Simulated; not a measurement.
# TlClO4, PBE: a self-consistent calculation at fixed positions

Program: an electronic-structure code (development build), plane waves with its own PAW datasets. The cell matches entry 1010570 of the Crystallography Open Database, at 1.023 times its volume per atom.

## Input

Lengths are in Å, energies in eV and positions fractional. Keys for the starting density, mixing and convergence are left out.

```yaml
crystal:
  lattice:
    - [0.0, 3.834127, 3.834127]
    - [3.834127, 0.0, 3.834127]
    - [3.834127, 3.834127, 0.0]
  atoms:
    - { symbol: Tl, position: [0.5, 0.5, 0.5] }
    - { symbol: Cl, position: [0.0, 0.0, 0.0] }
    - { symbol: O, position: [0.127, 0.127, 0.127] }
    - { symbol: O, position: [0.619, 0.127, 0.127] }
    - { symbol: O, position: [0.127, 0.127, 0.619] }
    - { symbol: O, position: [0.127, 0.619, 0.127] }
kpoints:
  mp_grid: { grid: [4, 4, 4], shift: [0.0, 0.0, 0.0] }
magnetization:
  spin_polarized: false
scf:
  occupations: { method: cold, width: 0.0166 }
  lower_state_search: "off"
hamiltonian:
  pseudopotentials: { kind: paw }
  xc: pbe
basis:
  ecutwfc: 420
```

## Result

- Free energy: -14782.2452 eV per cell, -2463.7075 eV per atom (its zero depends on the PAW datasets)
- Energy extrapolated to zero smearing: -14782.2452 eV per cell
- Valence electrons: 44
- k-points at the start of the run: 8
- Spin: not polarised

Electrons near each atom are the smooth valence density's integral over a sphere (radii in Å: Tl 1.40, Cl 1.28, O 0.95). The spheres may overlap, only waves up to 11 Å⁻¹ are summed, and the values aren't ionic charges.

| Atom | Electrons |
|---|---|
| Tl 1 | 11.08 |
| Cl 2 | 7.48 |
| O 3 | 5.51 |
| O 4 | 5.51 |
| O 5 | 5.51 |
| O 6 | 5.51 |

Long-wave Fourier components of the smooth valence density, as its integral over the cell times exp(-iG·r), in electrons:

| h k l | d, Å | Re | Im |
|---|---|---|---|
| 0 1 0 | 4.427 | 2.35 | -7.66 |
| 1 0 0 | 4.427 | 2.35 | -7.66 |
| 1 1 1 | 4.427 | 2.35 | 7.66 |
| 0 0 1 | 4.427 | 2.35 | -7.66 |
| 1 1 0 | 3.834 | 12.2 | 0.00 |
| 0 1 1 | 3.834 | 12.2 | 0.00 |
| 1 0 1 | 3.834 | 12.2 | 0.00 |
| 1 2 1 | 2.711 | 8.58 | 0.00 |
| 1 -1 0 | 2.711 | 8.58 | 0.00 |
| 2 1 1 | 2.711 | 8.58 | 0.00 |
| 0 1 -1 | 2.711 | 8.58 | 0.00 |
| 1 0 -1 | 2.711 | 8.58 | 0.00 |
| 1 1 2 | 2.711 | 8.58 | 0.00 |
| 1 2 0 | 2.312 | -8.13 | -5.02 |

This state isn't known to be the ground state.
